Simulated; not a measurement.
# F4V2, PBE +U: a self-consistent calculation at fixed positions

Program: an electronic-structure code (development build), plane waves with its own PAW datasets. The cell matches entry 1536149 of the Crystallography Open Database, at 1.016 times its volume per atom.

## Input

Lengths are in Å, energies in eV and positions fractional. Keys for the starting density, mixing and convergence are left out.

```yaml
crystal:
  lattice:
    - [4.82801344, 0.0, 0.0]
    - [0.0, 4.82801344, 0.0]
    - [0.0, 0.0, 3.25184749]
  atoms:
    - { symbol: F, position: [0.305, 0.305, 0.0] }
    - { symbol: F, position: [0.195, 0.805, 0.5] }
    - { symbol: F, position: [0.695, 0.695, 0.0] }
    - { symbol: F, position: [0.805, 0.195, 0.5] }
    - { symbol: V, position: [0.0, 0.0, 0.0] }
    - { symbol: V, position: [0.5, 0.5, 0.5] }
kpoints:
  mp_grid: { grid: [4, 4, 6], shift: [0.0, 0.0, 0.5] }
magnetization:
  spin_polarized: true
scf:
  occupations: { method: gaussian, width: 0.1517 }
hamiltonian:
  pseudopotentials: { kind: paw }
  xc: pbe
  hubbard:
    projectors: all-electron-ortho-atomic
    sites: [{ species: V, l: d, u_eff: 2.17 }]
total_charge: 1
basis:
  ecutwfc: 420
```

## Result

- Free energy: -9068.5429 eV per cell, -1511.4238 eV per atom (its zero depends on the PAW datasets)
- Energy extrapolated to zero smearing: -9068.5212 eV per cell
- Valence electrons: 53
- k-points at the start of the run: 18
- Spin: collinear
- Total spin moment of the cell: about 5.0 μB

Electrons near each atom are the smooth valence density's integral over a sphere (radii in Å: F 0.96, V 1.40). The spheres may overlap, only waves up to 11 Å⁻¹ are summed, and the values aren't ionic charges. The spin moments are the program's own, from other spheres that don't overlap.

| Atom | Electrons | Spin moment, μB |
|---|---|---|
| F 1 | 6.71 | -0.01 |
| F 2 | 6.71 | -0.01 |
| F 3 | 6.71 | -0.01 |
| F 4 | 6.71 | -0.01 |
| V 5 | 11.89 | 1.99 |
| V 6 | 11.89 | 1.99 |

Long-wave Fourier components of the smooth valence density, as its integral over the cell times exp(-iG·r), in electrons:

| h k l | d, Å | Re | Im |
|---|---|---|---|
| 1 1 0 | 3.414 | 20.4 | 0.00 |
| 1 -1 0 | 3.414 | 20.4 | 0.00 |
| 0 1 1 | 2.697 | 8.26 | 0.00 |
| 0 1 -1 | 2.697 | 8.26 | 0.00 |
| 1 0 1 | 2.697 | 8.26 | 0.00 |
| 1 0 -1 | 2.697 | 8.26 | 0.00 |
| 0 2 0 | 2.414 | -0.56 | 0.00 |
| 2 0 0 | 2.414 | -0.56 | 0.00 |
| 1 1 1 | 2.355 | -16.5 | 0.00 |
| 1 1 -1 | 2.355 | -16.5 | 0.00 |
| 1 -1 1 | 2.355 | 16.5 | 0.00 |
| 1 -1 -1 | 2.355 | 16.5 | 0.00 |
| 1 2 0 | 2.159 | 10.3 | 0.00 |
| 1 -2 0 | 2.159 | -10.3 | 0.00 |

This state isn't known to be the ground state.
